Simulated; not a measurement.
# YbSn3, PBEsol: a self-consistent calculation at fixed positions

Program: an electronic-structure code (development build), plane waves with its own PAW datasets. The cell is a crystal's, with a point defect. It was generated, and needn't be a real material.

## Input

Lengths are in Å, energies in eV and positions fractional. Keys for the starting density, mixing and convergence are left out.

```yaml
crystal:
  lattice:
    - [3.276581, 3.200813, 0.039572]
    - [3.41519, -3.339861, -0.076664]
    - [3.264636, -0.168569, -5.907308]
  atoms:
    - { symbol: Yb, position: [0.99481, 0.989524, 0.004868] }
    - { symbol: Sn, position: [0.390218, 0.394345, 0.229734] }
    - { symbol: Sn, position: [0.246656, 0.787492, 0.495743] }
    - { symbol: Sn, position: [0.77386, 0.260412, 0.48321] }
kpoints:
  mp_grid: { grid: [4, 4, 3], shift: [0.5, 0.0, 0.0] }
magnetization:
  spin_polarized: false
scf:
  occupations: { method: gaussian, width: 0.017 }
  lower_state_search: "off"
hamiltonian:
  pseudopotentials: { kind: paw }
  xc: pbesol
basis:
  ecutwfc: 420
```

## Result

- Free energy: -31525.6242 eV per cell, -7881.4061 eV per atom (its zero depends on the PAW datasets)
- Energy extrapolated to zero smearing: -31525.6242 eV per cell
- Valence electrons: 66
- k-points at the start of the run: 24
- Spin: not polarised

Electrons near each atom are the smooth valence density's integral over a sphere (radii in Å: Yb 1.40, Sn 1.40). The spheres may overlap, only waves up to 11 Å⁻¹ are summed, and the values aren't ionic charges.

| Atom | Electrons |
|---|---|
| Yb 1 | 21.91 |
| Sn 2 | 12.42 |
| Sn 3 | 12.25 |
| Sn 4 | 12.30 |

Long-wave Fourier components of the smooth valence density, as its integral over the cell times exp(-iG·r), in electrons:

| h k l | d, Å | Re | Im |
|---|---|---|---|
| 0 0 1 | 5.886 | -0.95 | -13.9 |
| 0 1 1 | 4.454 | 9.36 | 8.36 |
| 0 1 0 | 4.397 | 12.9 | -5.40 |
| 1 0 0 | 4.311 | 13.0 | -6.09 |
| 1 0 1 | 4.223 | 10.6 | 7.06 |
| 1 1 1 | 3.344 | 8.65 | 3.04 |
| 1 -1 0 | 3.267 | 8.77 | -1.84 |
| 0 1 2 | 3.060 | 24.4 | 6.55 |
| 1 0 -1 | 3.026 | 18.9 | -5.58 |
| 0 1 -1 | 3.005 | 19.8 | -5.18 |
| 0 0 2 | 2.943 | 24.2 | -0.99 |
| 1 0 2 | 2.935 | 21.0 | 5.96 |
| 1 1 0 | 2.919 | 33.3 | 5.96 |
| 1 -1 -1 | 2.899 | 32.4 | 8.12 |

This state isn't known to be the ground state.
